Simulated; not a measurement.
# V2Cl2O2, PBE: a self-consistent calculation at fixed positions

Program: an electronic-structure code (development build), plane waves with its own PAW datasets. The cell is strained, with displaced atoms. It was generated, and needn't be a real material.

## Input

Lengths are in Å, energies in eV and positions fractional. Keys for the starting density, mixing and convergence are left out.

```yaml
crystal:
  lattice:
    - [3.774295, -0.029971, -0.011776]
    - [-0.026165, 3.266653, -0.015267]
    - [-0.024643, -0.036595, 7.870435]
  atoms:
    - { symbol: V, position: [0.010652, 0.496941, 0.111336] }
    - { symbol: V, position: [0.514732, 0.009504, 0.879172] }
    - { symbol: Cl, position: [0.975986, 0.989347, 0.328718] }
    - { symbol: Cl, position: [0.496649, 0.483711, 0.663746] }
    - { symbol: O, position: [0.980439, 0.993554, 0.95293] }
    - { symbol: O, position: [0.501112, 0.498337, 0.047633] }
kpoints:
  mp_grid: { grid: [5, 6, 3], shift: [0.5, 0.5, 0.0] }
magnetization:
  spin_polarized: false
scf:
  occupations: { method: fermi_dirac }
  lower_state_search: "off"
hamiltonian:
  pseudopotentials: { kind: paw }
  xc: pbe
basis:
  ecutwfc: 420
```

## Result

- Free energy: -9123.3567 eV per cell, -1520.5595 eV per atom (its zero depends on the PAW datasets)
- Energy extrapolated to zero smearing: -9123.2061 eV per cell
- Valence electrons: 52
- k-points at the start of the run: 45
- Spin: not polarised

Electrons near each atom are the smooth valence density's integral over a sphere (radii in Å: V 1.40, Cl 1.28, O 0.95). The spheres may overlap, only waves up to 11 Å⁻¹ are summed, and the values aren't ionic charges.

| Atom | Electrons |
|---|---|
| V 1 | 12.70 |
| V 2 | 12.68 |
| Cl 3 | 6.26 |
| Cl 4 | 6.26 |
| O 5 | 5.77 |
| O 6 | 5.75 |

Long-wave Fourier components of the smooth valence density, as its integral over the cell times exp(-iG·r), in electrons:

| h k l | d, Å | Re | Im |
|---|---|---|---|
| 0 0 1 | 7.870 | 22.5 | 0.35 |
| 0 0 2 | 3.935 | 5.73 | -0.12 |
| 1 0 0 | 3.774 | -0.08 | 1.49 |
| 1 0 -1 | 3.411 | 1.04 | 16.7 |
| 1 0 1 | 3.394 | -0.01 | -15.6 |
| 0 1 0 | 3.266 | 0.00 | -0.69 |
| 0 1 -1 | 3.027 | -0.90 | -7.79 |
| 0 1 1 | 3.007 | 0.50 | 7.23 |
| 1 0 -2 | 2.732 | 2.62 | 5.69 |
| 1 0 2 | 2.715 | -1.23 | -5.36 |
| 0 0 3 | 2.623 | 2.14 | -0.40 |
| 0 1 -2 | 2.525 | -0.86 | -23.1 |
| 0 1 2 | 2.502 | -1.24 | 23.0 |
| 1 -1 0 | 2.490 | -1.50 | 1.11 |

This state isn't known to be the ground state.
